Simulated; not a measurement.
# O4Pd2, PBE: a self-consistent calculation at fixed positions

Program: an electronic-structure code (development build), plane waves with its own PAW datasets. The cell is a known structure type with other elements put in, at an estimated volume. It was generated, and needn't be a real material.

## Input

Lengths are in Å, energies in eV and positions fractional. Keys for the starting density, mixing and convergence are left out.

```yaml
crystal:
  lattice:
    - [0.0, 2.955291, 2.955291]
    - [2.955291, 0.0, 2.955291]
    - [2.955291, 2.955291, 0.0]
  atoms:
    - { symbol: O, position: [0.625, 0.625, 0.625] }
    - { symbol: O, position: [0.125, 0.625, 0.625] }
    - { symbol: O, position: [0.625, 0.625, 0.125] }
    - { symbol: O, position: [0.625, 0.125, 0.625] }
    - { symbol: Pd, position: [0.0, 0.0, 0.0] }
    - { symbol: Pd, position: [0.25, 0.25, 0.25] }
kpoints:
  mp_grid: { grid: [5, 5, 5], shift: [0.0, 0.0, 0.0] }
magnetization:
  spin_polarized: false
scf:
  occupations: { method: fermi_dirac }
  lower_state_search: "off"
hamiltonian:
  pseudopotentials: { kind: paw }
  xc: pbe
basis:
  ecutwfc: 420
```

## Result

- Free energy: -16195.4556 eV per cell, -2699.2426 eV per atom (its zero depends on the PAW datasets)
- Energy extrapolated to zero smearing: -16195.2886 eV per cell
- Valence electrons: 60
- k-points at the start of the run: 10
- Spin: not polarised

Electrons near each atom are the smooth valence density's integral over a sphere (radii in Å: O 0.95, Pd 1.40). The spheres may overlap, only waves up to 11 Å⁻¹ are summed, and the values aren't ionic charges.

| Atom | Electrons |
|---|---|
| O 1 | 5.38 |
| O 2 | 5.38 |
| O 3 | 5.38 |
| O 4 | 5.38 |
| Pd 5 | 17.29 |
| Pd 6 | 17.29 |

Long-wave Fourier components of the smooth valence density, as the integral over the cell of the density times exp(-iG·r), in electrons:

| h k l | d, Å | Re | Im |
|---|---|---|---|
| 0 0 1 | 3.413 | 6.13 | -6.13 |
| 0 1 0 | 3.413 | 6.13 | -6.13 |
| 1 0 0 | 3.413 | 6.13 | -6.13 |
| 1 1 1 | 3.413 | 6.13 | 6.13 |
| 0 1 -1 | 2.090 | 15.8 | 0.00 |
| 1 0 -1 | 2.090 | 15.8 | 0.00 |
| 1 1 2 | 2.090 | 15.8 | 0.00 |
| 1 -1 0 | 2.090 | 15.8 | 0.00 |
| 1 2 1 | 2.090 | 15.8 | 0.00 |
| 2 1 1 | 2.090 | 15.8 | 0.00 |
| 0 1 2 | 1.782 | 9.66 | 9.66 |
| 0 2 1 | 1.782 | 9.66 | 9.66 |
| 1 0 2 | 1.782 | 9.66 | 9.66 |
| 1 1 -1 | 1.782 | 9.66 | -9.66 |

This state isn't known to be the ground state.
